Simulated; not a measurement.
# H4Si4Ga5Ca4, PBEsol: a self-consistent calculation at fixed positions

Program: an electronic-structure code (development build), plane waves with its own PAW datasets. The cell is a crystal's, with a point defect. It was generated, and needn't be a real material.

## Input

Lengths are in Å, energies in eV and positions fractional. Keys for the starting density, mixing and convergence are left out.

```yaml
crystal:
  lattice:
    - [6.483399, 3.68253, 0.200803]
    - [-4.265139, 7.266113, 0.013134]
    - [0.113063, 0.074105, 4.843523]
  atoms:
    - { symbol: H, position: [0.329333, 0.509028, 0.922355] }
    - { symbol: H, position: [0.33329, 0.005542, 0.924337] }
    - { symbol: H, position: [0.831232, 0.252233, 0.922339] }
    - { symbol: H, position: [0.842898, 0.755508, 0.921184] }
    - { symbol: Si, position: [0.166049, 0.263952, 0.431257] }
    - { symbol: Si, position: [0.160218, 0.752448, 0.422608] }
    - { symbol: Si, position: [0.670734, 0.989794, 0.425711] }
    - { symbol: Si, position: [0.662799, 0.494704, 0.439749] }
    - { symbol: Ga, position: [0.327364, 0.502255, 0.560025] }
    - { symbol: Ga, position: [0.324583, 0.00172, 0.551705] }
    - { symbol: Ga, position: [0.839517, 0.249536, 0.563592] }
    - { symbol: Ga, position: [0.844255, 0.75336, 0.557006] }
    - { symbol: Ca, position: [0.997809, 0.993455, 0.003251] }
    - { symbol: Ca, position: [0.997378, 0.507045, 0.021034] }
    - { symbol: Ca, position: [0.501413, 0.24499, 0.00592] }
    - { symbol: Ca, position: [0.494537, 0.752232, 0.990379] }
    - { symbol: Ga, position: [0.529919, 0.183663, 0.494545] }
kpoints:
  mp_grid: { grid: [3, 2, 4], shift: [0.0, 0.0, 0.5] }
magnetization:
  spin_polarized: false
scf:
  occupations: { method: fermi_dirac }
  lower_state_search: "off"
hamiltonian:
  pseudopotentials: { kind: paw }
  xc: pbesol
basis:
  ecutwfc: 420
```

## Result

- Free energy: -28439.8825 eV per cell, -1672.9343 eV per atom (its zero depends on the PAW datasets)
- Energy extrapolated to zero smearing: -28439.7927 eV per cell
- Valence electrons: 125
- k-points at the start of the run: 12
- Spin: not polarised

Electrons near each atom are the smooth valence density's integral over a sphere (radii in Å: H 0.66, Si 1.40, Ga 1.40, Ca 1.40). The spheres may overlap, only waves up to 11 Å⁻¹ are summed, and the values aren't ionic charges.

| Atom | Electrons |
|---|---|
| H 1 | 0.64 |
| H 2 | 0.64 |
| H 3 | 0.64 |
| H 4 | 0.64 |
| Si 5 | 3.27 |
| Si 6 | 3.29 |
| Si 7 | 3.75 |
| Si 8 | 3.21 |
| Ga 9 | 12.20 |
| Ga 10 | 12.38 |
| Ga 11 | 12.27 |
| Ga 12 | 12.20 |
| Ca 13 | 8.39 |
| Ca 14 | 8.38 |
| Ca 15 | 8.69 |
| Ca 16 | 8.36 |
| Ga 17 | 13.06 |

Long-wave Fourier components of the smooth valence density, as its integral over the cell times exp(-iG·r), in electrons:

| h k l | d, Å | Re | Im |
|---|---|---|---|
| 0 1 0 | 8.425 | 5.41 | -10.3 |
| 1 0 0 | 7.447 | -9.66 | 1.11 |
| 1 -1 0 | 5.620 | -7.04 | -10.3 |
| 1 1 0 | 5.540 | -2.10 | 12.7 |
| 0 0 1 | 4.838 | -28.1 | 11.7 |
| 0 2 0 | 4.212 | -7.30 | -7.55 |
| 0 1 1 | 4.202 | -4.57 | 10.1 |
| 0 1 -1 | 4.189 | -3.64 | 9.93 |
| 1 0 1 | 4.163 | 8.63 | -0.97 |
| 1 0 -1 | 3.959 | 8.62 | -0.89 |
| 1 -1 1 | 3.739 | 3.41 | 8.90 |
| 1 1 1 | 3.725 | 3.06 | -7.99 |
| 2 0 0 | 3.724 | 10.7 | 28.3 |
| 1 -2 0 | 3.689 | 6.77 | -40.3 |

This state isn't known to be the ground state.
